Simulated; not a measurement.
# Mn2As2, r2SCAN with spin-orbit coupling: a self-consistent calculation at fixed positions

Program: an electronic-structure code (development build), plane waves with its own PAW datasets. The cell is strained, with displaced atoms. It was generated, and needn't be a real material.

## Input

Lengths are in Å, energies in eV and positions fractional. Keys for the starting density, mixing and convergence are left out.

```yaml
crystal:
  lattice:
    - [1.879974, 3.271864, -0.000521]
    - [-1.876026, 3.269584, -0.000865]
    - [0.000527, -0.001228, 5.782697]
  atoms:
    - { symbol: Mn, position: [0.010693, 0.985389, 0.994179], spin: 4.5, spin_axis: [0.60941, 0.2998, -0.73399] }
    - { symbol: Mn, position: [0.989971, 0.002227, 0.496481], spin: 4.5, spin_axis: [0.60941, 0.2998, -0.73399] }
    - { symbol: As, position: [0.339362, 0.348554, 0.24307] }
    - { symbol: As, position: [0.647385, 0.692703, 0.749228] }
kpoints:
  mp_grid: { grid: [6, 6, 3], shift: [0.0, 0.5, 0.0] }
magnetization:
  noncollinear: true
  spin_orbit: true
scf:
  occupations: { method: fermi_dirac, width: 0.0611 }
hamiltonian:
  pseudopotentials: { kind: paw_fr }
  xc: r2scan
basis:
  ecutwfc: 500
```

## Result

- Free energy: -17530.6113 eV per cell, -4382.6528 eV per atom (its zero depends on the PAW datasets)
- Energy extrapolated to zero smearing: -17530.5982 eV per cell
- Valence electrons: 60
- k-points at the start of the run: 108
- Spin: spinor wavefunctions
- Total spin moment of the cell: about (4.5, 2.2, -5.5) μB

Electrons near each atom are the smooth valence density's integral over a sphere (radii in Å: Mn 1.40, As 1.40). The spheres may overlap, only waves up to 11 Å⁻¹ are summed, and the values aren't ionic charges. The spin moments are the program's own, under a smooth weight round each atom that overlaps its neighbours', so an atom can show some of a neighbour's spin and they needn't add up to the total.

| Atom | Electrons | Spin moment (x, y, z), μB |
|---|---|---|
| Mn 1 | 14.28 | 2.17, 1.07, -2.61 |
| Mn 2 | 14.23 | 2.20, 1.08, -2.65 |
| As 3 | 14.22 | -0.06, -0.03, 0.07 |
| As 4 | 14.24 | -0.05, -0.03, 0.07 |

Long-wave Fourier components of the smooth valence density, as its integral over the cell times exp(-iG·r), in electrons:

| h k l | d, Å | Re | Im |
|---|---|---|---|
| 0 0 1 | 5.783 | 0.51 | 0.21 |
| 1 1 0 | 3.271 | 12.0 | 1.67 |
| 1 0 0 | 3.259 | 9.60 | -0.55 |
| 0 1 0 | 3.256 | 11.7 | 2.15 |
| 0 0 2 | 2.891 | 0.46 | 0.23 |
| 1 1 -1 | 2.847 | -17.3 | 1.56 |
| 1 1 1 | 2.846 | 17.0 | -1.19 |
| 1 0 -1 | 2.839 | 15.7 | -1.18 |
| 1 0 1 | 2.839 | -16.1 | -2.23 |
| 0 1 -1 | 2.837 | 16.7 | -1.68 |
| 0 1 1 | 2.836 | -17.3 | 3.03 |
| 1 1 -2 | 2.167 | 22.7 | -1.24 |
| 1 1 2 | 2.166 | 23.7 | 1.26 |
| 1 0 -2 | 2.163 | 25.3 | -1.04 |

This state isn't known to be the ground state.
